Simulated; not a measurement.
# RbZn4As3, PBE: a self-consistent calculation at fixed positions

Program: an electronic-structure code (development build), plane waves with its own PAW datasets. The cell matches entry 4326074 of the Crystallography Open Database, at 0.991 times its volume per atom.

## Input

Lengths are in Å, energies in eV and positions fractional. Keys for the starting density, mixing and convergence are left out.

```yaml
crystal:
  lattice:
    - [4.159047, 0.0, 0.0]
    - [0.0, 4.159047, 0.0]
    - [0.0, 0.0, 10.324335]
  atoms:
    - { symbol: Rb, position: [0.0, 0.0, 0.5] }
    - { symbol: Zn, position: [0.0, 0.5, 0.15912] }
    - { symbol: Zn, position: [0.5, 0.0, 0.15912] }
    - { symbol: Zn, position: [0.0, 0.5, 0.84088] }
    - { symbol: Zn, position: [0.5, 0.0, 0.84088] }
    - { symbol: As, position: [0.5, 0.5, 0.29233] }
    - { symbol: As, position: [0.5, 0.5, 0.70767] }
    - { symbol: As, position: [0.0, 0.0, 0.0] }
kpoints:
  mp_grid: { grid: [4, 4, 2], shift: [0.5, 0.5, 0.5] }
magnetization:
  spin_polarized: false
scf:
  occupations: { method: fermi_dirac }
  lower_state_search: "off"
hamiltonian:
  pseudopotentials: { kind: paw }
  xc: pbe
basis:
  ecutwfc: 420
```

## Result

- Free energy: -31114.4221 eV per cell, -3889.3028 eV per atom (its zero depends on the PAW datasets)
- Energy extrapolated to zero smearing: -31114.4219 eV per cell
- Valence electrons: 102
- k-points at the start of the run: 3
- Spin: not polarised

Electrons near each atom are the smooth valence density's integral over a sphere (radii in Å: Rb 1.40, Zn 1.40, As 1.40). The spheres may overlap, only waves up to 11 Å⁻¹ are summed, and the values aren't ionic charges.

| Atom | Electrons |
|---|---|
| Rb 1 | 7.45 |
| Zn 2 | 11.29 |
| Zn 3 | 11.29 |
| Zn 4 | 11.29 |
| Zn 5 | 11.29 |
| As 6 | 14.21 |
| As 7 | 14.21 |
| As 8 | 14.30 |

Long-wave Fourier components of the smooth valence density, as its integral over the cell times exp(-iG·r), in electrons:

| h k l | d, Å | Re | Im |
|---|---|---|---|
| 0 0 1 | 10.324 | 23.5 | 0.00 |
| 0 0 2 | 5.162 | -20.1 | 0.00 |
| 0 1 0 | 4.159 | -6.42 | 0.00 |
| 1 0 0 | 4.159 | -6.42 | 0.00 |
| 0 1 1 | 3.858 | 12.3 | 0.00 |
| 0 1 -1 | 3.858 | 12.3 | 0.00 |
| 1 0 1 | 3.858 | 12.3 | 0.00 |
| 1 0 -1 | 3.858 | 12.3 | 0.00 |
| 0 0 3 | 3.441 | -13.9 | 0.00 |
| 0 1 2 | 3.239 | 33.4 | 0.00 |
| 0 1 -2 | 3.239 | 33.4 | 0.00 |
| 1 0 2 | 3.239 | 33.4 | 0.00 |
| 1 0 -2 | 3.239 | 33.4 | 0.00 |
| 1 1 0 | 2.941 | 0.66 | 0.00 |

This state isn't known to be the ground state.
